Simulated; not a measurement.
# Ti3PrB, PBEsol: a self-consistent calculation at fixed positions

Program: an electronic-structure code (development build), plane waves with its own PAW datasets. The cell is a known structure type with other elements put in, at an estimated volume. It was generated, and needn't be a real material.

## Input

Lengths are in Å, energies in eV and positions fractional. Keys for the starting density, mixing and convergence are left out.

```yaml
crystal:
  lattice:
    - [4.24491029, 0.0, 0.0]
    - [0.0, 4.24491029, 0.0]
    - [0.0, 0.0, 4.24491029]
  atoms:
    - { symbol: Ti, position: [0.0, 0.5, 0.5] }
    - { symbol: Ti, position: [0.5, 0.0, 0.5] }
    - { symbol: Ti, position: [0.5, 0.5, 0.0] }
    - { symbol: Pr, position: [0.0, 0.0, 0.0] }
    - { symbol: B, position: [0.5, 0.5, 0.5] }
kpoints:
  mp_grid: { grid: [4, 4, 4], shift: [0.0, 0.0, 0.0] }
magnetization:
  spin_polarized: false
scf:
  occupations: { method: fermi_dirac, width: 0.0749 }
  lower_state_search: "off"
hamiltonian:
  pseudopotentials: { kind: paw }
  xc: pbesol
basis:
  ecutwfc: 420
```

## Result

- Free energy: -14415.1283 eV per cell, -2883.0257 eV per atom (its zero depends on the PAW datasets)
- Energy extrapolated to zero smearing: -14414.9828 eV per cell
- Valence electrons: 52
- k-points at the start of the run: 10
- Spin: not polarised

Electrons near each atom are the smooth valence density's integral over a sphere (radii in Å: Ti 1.40, Pr 1.40, B 1.15). The spheres may overlap, only waves up to 11 Å⁻¹ are summed, and the values aren't ionic charges.

| Atom | Electrons |
|---|---|
| Ti 1 | 11.29 |
| Ti 2 | 11.29 |
| Ti 3 | 11.29 |
| Pr 4 | 10.82 |
| B 5 | 3.32 |

Long-wave Fourier components of the smooth valence density, as its integral over the cell times exp(-iG·r), in electrons:

| h k l | d, Å | Re | Im |
|---|---|---|---|
| 0 0 1 | 4.245 | -3.02 | 0.00 |
| 0 1 0 | 4.245 | -3.02 | 0.00 |
| 1 0 0 | 4.245 | -3.02 | 0.00 |
| 0 1 1 | 3.002 | -0.20 | 0.00 |
| 0 1 -1 | 3.002 | -0.20 | 0.00 |
| 1 0 1 | 3.002 | -0.20 | 0.00 |
| 1 0 -1 | 3.002 | -0.20 | 0.00 |
| 1 1 0 | 3.002 | -0.20 | 0.00 |
| 1 -1 0 | 3.002 | -0.20 | 0.00 |
| 1 1 1 | 2.451 | 21.0 | 0.00 |
| 1 1 -1 | 2.451 | 21.0 | 0.00 |
| 1 -1 1 | 2.451 | 21.0 | 0.00 |
| 1 -1 -1 | 2.451 | 21.0 | 0.00 |
| 0 0 2 | 2.123 | 19.0 | 0.00 |

This state isn't known to be the ground state.
